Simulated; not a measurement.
# Rh3SmB, a composed functional: a self-consistent calculation at fixed positions

Program: an electronic-structure code (development build), plane waves with its own PAW datasets. The cell matches entry 1511314 of the Crystallography Open Database, at 1.050 times its volume per atom.

## Input

Lengths are in Å, energies in eV and positions fractional. Keys for the starting density, mixing and convergence are left out.

```yaml
crystal:
  lattice:
    - [4.26324928, 0.0, 0.0]
    - [0.0, 4.26324928, 0.0]
    - [0.0, 0.0, 4.26324928]
  atoms:
    - { symbol: Rh, position: [0.0, 0.5, 0.5], spin: 1.0 }
    - { symbol: Rh, position: [0.5, 0.0, 0.5], spin: 1.0 }
    - { symbol: Rh, position: [0.5, 0.5, 0.0], spin: 1.0 }
    - { symbol: Sm, position: [0.0, 0.0, 0.0], spin: 5.0 }
    - { symbol: B, position: [0.5, 0.5, 0.5], spin: 0.0 }
kpoints:
  mp_grid: { grid: [3, 3, 3], shift: [0, 0, 0] }
magnetization:
  spin_polarized: true
scf:
  occupations: { method: fermi_dirac }
hamiltonian:
  pseudopotentials: { kind: paw }
  xc:
    exchange: pbe
    correlation: pbe
    exx: [{ coeff: 0.388, omega: 1.135 }, { coeff: 0.049 }]
basis:
  ecutwfc: 420
```

## Result

The hybrid ran on the mesh above. Its free energy and density were then corrected to a 4×4×4 mesh, by adding the change that a PBE run showed between the two meshes.

- Free energy: -27625.4478 eV per cell, -5525.0896 eV per atom (its zero depends on the PAW datasets)
- Valence electrons: 70
- Spin: collinear
- Total spin moment of the cell: about 4.6 μB

Electrons near each atom are the smooth valence density's integral over a sphere (radii in Å: Rh 1.40, Sm 1.40, B 1.15). The spheres may overlap, only waves up to 11 Å⁻¹ are summed, and the values aren't ionic charges. The spin moments are the program's own, from other spheres that don't overlap.

| Atom | Electrons | Spin moment, μB |
|---|---|---|
| Rh 1 | 16.41 | -0.18 |
| Rh 2 | 16.41 | -0.17 |
| Rh 3 | 16.41 | -0.18 |
| Sm 4 | 13.65 | 5.10 |
| B 5 | 3.23 | 0.03 |

Long-wave Fourier components of the smooth valence density, as its integral over the cell times exp(-iG·r), in electrons:

| h k l | d, Å | Re | Im |
|---|---|---|---|
| 0 0 1 | 4.263 | -4.08 | 0.00 |
| 0 1 0 | 4.263 | -4.08 | 0.00 |
| 1 0 0 | 4.263 | -4.08 | 0.00 |
| 0 1 1 | 3.015 | -0.87 | 0.00 |
| 0 1 -1 | 3.015 | -0.87 | 0.00 |
| 1 0 1 | 3.015 | -0.87 | 0.00 |
| 1 0 -1 | 3.015 | -0.88 | 0.00 |
| 1 1 0 | 3.015 | -0.87 | 0.00 |
| 1 -1 0 | 3.015 | -0.87 | 0.00 |
| 1 1 1 | 2.461 | 32.3 | 0.00 |
| 1 1 -1 | 2.461 | 32.3 | 0.00 |
| 1 -1 1 | 2.461 | 32.3 | 0.00 |
| 1 -1 -1 | 2.461 | 32.3 | 0.00 |
| 0 0 2 | 2.132 | 28.1 | 0.00 |

This state isn't known to be the ground state. An open f shell has many self-consistent states, and a run often ends in a higher one.
